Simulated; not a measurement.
# V, PBE: a self-consistent calculation at fixed positions

Program: an electronic-structure code (development build), plane waves with its own PAW datasets. The system is an isolated atom, molecule or cluster in a periodic box.

## Input

Lengths are in Å, energies in eV and positions fractional. Keys for the starting density, mixing and convergence are left out.

```yaml
crystal:
  lattice:
    - [9.45632, 0.0, 0.0]
    - [0.0, 8.936151, 0.0]
    - [0.0, 0.0, 9.485027]
  atoms:
    - { symbol: V, position: [0.5, 0.5, 0.5], spin: 3.0 }
kpoints:
  mp_grid: { grid: [1, 1, 1], shift: [0.0, 0.0, 0.0] }
magnetization:
  spin_polarized: true
scf:
  occupations: { method: fermi_dirac, width: 0.0173 }
hamiltonian:
  pseudopotentials: { kind: paw }
  xc: pbe
basis:
  ecutwfc: 420
```

## Result

- Free energy: -2907.0607 eV per cell, -2907.0607 eV per atom (its zero depends on the PAW datasets)
- Energy extrapolated to zero smearing: -2907.0487 eV per cell
- Valence electrons: 13
- k-points at the start of the run: 1 (the crystal's symmetry wasn't imposed)
- Spin: collinear
- Total spin moment of the cell: about 5.0 μB

Electrons near each atom are the smooth valence density's integral over a sphere (radii in Å: V 1.40). The spheres may overlap, only waves up to 11 Å⁻¹ are summed, and the values aren't ionic charges. The spin moments are the program's own, from other spheres that don't overlap.

| Atom | Electrons | Spin moment, μB |
|---|---|---|
| V 1 | 11.68 | 4.98 |

Long-wave Fourier components of the smooth valence density, as its integral over the cell times exp(-iG·r), in electrons:

| h k l | d, Å | Re | Im |
|---|---|---|---|
| 0 0 1 | 9.485 | -12.3 | 0.00 |
| 1 0 0 | 9.456 | -12.3 | 0.00 |
| 0 1 0 | 8.936 | -12.2 | 0.00 |
| 1 0 1 | 6.697 | 11.6 | 0.00 |
| 1 0 -1 | 6.697 | 11.6 | 0.00 |
| 0 1 1 | 6.504 | 11.6 | 0.00 |
| 0 1 -1 | 6.504 | 11.6 | 0.00 |
| 1 1 0 | 6.495 | 11.5 | 0.00 |
| 1 -1 0 | 6.495 | 11.6 | 0.00 |
| 1 1 1 | 5.359 | -11.0 | 0.00 |
| 1 1 -1 | 5.359 | -11.0 | 0.00 |
| 1 -1 1 | 5.359 | -11.0 | 0.00 |
| 1 -1 -1 | 5.359 | -11.0 | 0.00 |
| 0 0 2 | 4.742 | 10.6 | 0.00 |

This state isn't known to be the ground state.
